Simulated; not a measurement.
# Yb4Fe8, PBE: a self-consistent calculation at fixed positions

Program: an electronic-structure code (development build), plane waves with its own PAW datasets. The cell matches entry 1523019 of the Crystallography Open Database, at 0.965 times its volume per atom.

## Input

Lengths are in Å, energies in eV and positions fractional. Keys for the starting density, mixing and convergence are left out.

```yaml
crystal:
  lattice:
    - [0.0, 3.57233588, 3.57233588]
    - [3.57233588, 0.0, 3.57233588]
    - [7.14467175, 7.14467175, 0.0]
  atoms:
    - { symbol: Yb, position: [0.0, 0.0, 0.0] }
    - { symbol: Yb, position: [0.0, 0.0, 0.5] }
    - { symbol: Yb, position: [0.25, 0.25, 0.125] }
    - { symbol: Yb, position: [0.25, 0.25, 0.625] }
    - { symbol: Fe, position: [0.625, 0.625, 0.3125] }
    - { symbol: Fe, position: [0.625, 0.625, 0.8125] }
    - { symbol: Fe, position: [0.125, 0.625, 0.3125] }
    - { symbol: Fe, position: [0.125, 0.625, 0.8125] }
    - { symbol: Fe, position: [0.625, 0.625, 0.0625] }
    - { symbol: Fe, position: [0.625, 0.625, 0.5625] }
    - { symbol: Fe, position: [0.625, 0.125, 0.3125] }
    - { symbol: Fe, position: [0.625, 0.125, 0.8125] }
kpoints:
  mp_grid: { grid: [5, 5, 3], shift: [0.0, 0.0, 0.5] }
magnetization:
  spin_polarized: true
scf:
  occupations: { method: fermi_dirac }
hamiltonian:
  pseudopotentials: { kind: paw }
  xc: pbe
basis:
  ecutwfc: 420
```

## Result

- Free energy: -91023.2516 eV per cell, -7585.2710 eV per atom (its zero depends on the PAW datasets)
- Energy extrapolated to zero smearing: -91022.8158 eV per cell
- Valence electrons: 224
- k-points at the start of the run: 24
- Spin: collinear

Electrons near each atom are the smooth valence density's integral over a sphere (radii in Å: Yb 1.40, Fe 1.40). The spheres may overlap, only waves up to 11 Å⁻¹ are summed, and the values aren't ionic charges. The spin moments are the program's own, from other spheres that don't overlap.

| Atom | Electrons | Spin moment, μB |
|---|---|---|
| Yb 1 | 22.29 | 0.17 |
| Yb 2 | 22.29 | 0.17 |
| Yb 3 | 22.29 | 0.17 |
| Yb 4 | 22.29 | 0.17 |
| Fe 5 | 15.85 | 1.80 |
| Fe 6 | 15.85 | 1.80 |
| Fe 7 | 15.85 | 1.80 |
| Fe 8 | 15.85 | 1.80 |
| Fe 9 | 15.85 | 1.79 |
| Fe 10 | 15.85 | 1.79 |
| Fe 11 | 15.85 | 1.80 |
| Fe 12 | 15.85 | 1.80 |

Long-wave Fourier components of the smooth valence density, as its integral over the cell times exp(-iG·r), in electrons:

| h k l | d, Å | Re | Im |
|---|---|---|---|
| 0 1 0 | 4.125 | 0.88 | -0.88 |
| 1 0 0 | 4.125 | 0.88 | -0.88 |
| 1 1 2 | 4.125 | 0.88 | 0.88 |
| 0 0 2 | 4.125 | 0.88 | -0.88 |
| 2 1 2 | 2.526 | 58.4 | 0.00 |
| 1 2 2 | 2.526 | 58.4 | 0.00 |
| 1 -1 0 | 2.526 | 58.4 | 0.00 |
| 1 0 -2 | 2.526 | 58.4 | 0.00 |
| 0 1 -2 | 2.526 | 58.4 | 0.00 |
| 1 1 4 | 2.526 | 58.4 | 0.00 |
| 2 0 2 | 2.154 | 50.9 | 50.9 |
| 0 2 2 | 2.154 | 50.9 | 50.9 |
| 2 2 2 | 2.154 | 50.9 | -50.9 |
| 1 -1 -2 | 2.154 | 50.9 | 50.9 |

This state isn't known to be the ground state.
